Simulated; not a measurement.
# Au2SrSi2, HSE06 with spin-orbit coupling: a self-consistent calculation at fixed positions

Program: an electronic-structure code (development build), plane waves with its own PAW datasets. The cell is strained, with displaced atoms. It was generated, and needn't be a real material.

## Input

Lengths are in Å, energies in eV and positions fractional. Keys for the starting density, mixing and convergence are left out.

```yaml
crystal:
  lattice:
    - [-0.019511, 4.525644, 0.124805]
    - [4.542154, -0.019511, -0.071863]
    - [2.344695, 2.10827, -4.911739]
  atoms:
    - { symbol: Au, position: [0.756528, 0.24747, 0.511521] }
    - { symbol: Au, position: [0.236155, 0.759213, 0.488818] }
    - { symbol: Sr, position: [0.013366, 0.00772, 0.991255] }
    - { symbol: Si, position: [0.369458, 0.382151, 0.262669] }
    - { symbol: Si, position: [0.642474, 0.639024, 0.733356] }
kpoints:
  mp_grid: { grid: [3, 3, 2], shift: [0, 0, 0] }
magnetization:
  noncollinear: true
  spin_orbit: true
scf:
  occupations: { method: fermi_dirac, width: 0.035 }
hamiltonian:
  pseudopotentials: { kind: paw_fr }
  xc: hse06
basis:
  ecutwfc: 420
```

## Result

The hybrid ran on the mesh above. Its free energy and density were then corrected to a 4×5×4 mesh, by adding the change that a PBE run showed between the two meshes.

- Free energy: -31151.9353 eV per cell, -6230.3871 eV per atom (its zero depends on the PAW datasets)
- Valence electrons: 56
- k-points at the start of the run: 10
- Spin: spinor wavefunctions, with every site's spin moment under 0.01 μB

Electrons near each atom are the smooth valence density's integral over a sphere (radii in Å: Au 1.40, Sr 1.40, Si 1.40). The spheres may overlap, only waves up to 11 Å⁻¹ are summed, and the values aren't ionic charges.

| Atom | Electrons |
|---|---|
| Au 1 | 18.03 |
| Au 2 | 18.03 |
| Sr 3 | 8.06 |
| Si 4 | 3.38 |
| Si 5 | 3.40 |

Long-wave Fourier components of the smooth valence density, as its integral over the cell times exp(-iG·r), in electrons:

| h k l | d, Å | Re | Im |
|---|---|---|---|
| 0 0 1 | 4.930 | -24.6 | 0.42 |
| 1 0 0 | 4.200 | 5.50 | -0.40 |
| 0 1 1 | 4.176 | 4.67 | 0.17 |
| 0 1 0 | 4.074 | 4.55 | -0.14 |
| 1 0 1 | 4.023 | -0.46 | -0.20 |
| 1 -1 0 | 3.215 | -17.2 | -1.20 |
| 1 1 1 | 3.192 | -17.2 | -0.65 |
| 1 -1 -1 | 2.774 | 25.6 | 0.60 |
| 1 0 -1 | 2.733 | 5.39 | -0.62 |
| 0 1 2 | 2.704 | 2.90 | 0.25 |
| 1 1 0 | 2.701 | 25.0 | -0.45 |
| 1 1 2 | 2.659 | 24.3 | -0.06 |
| 0 1 -1 | 2.623 | 2.53 | -0.43 |
| 1 -1 1 | 2.618 | 23.9 | 0.94 |

This state isn't known to be the ground state.
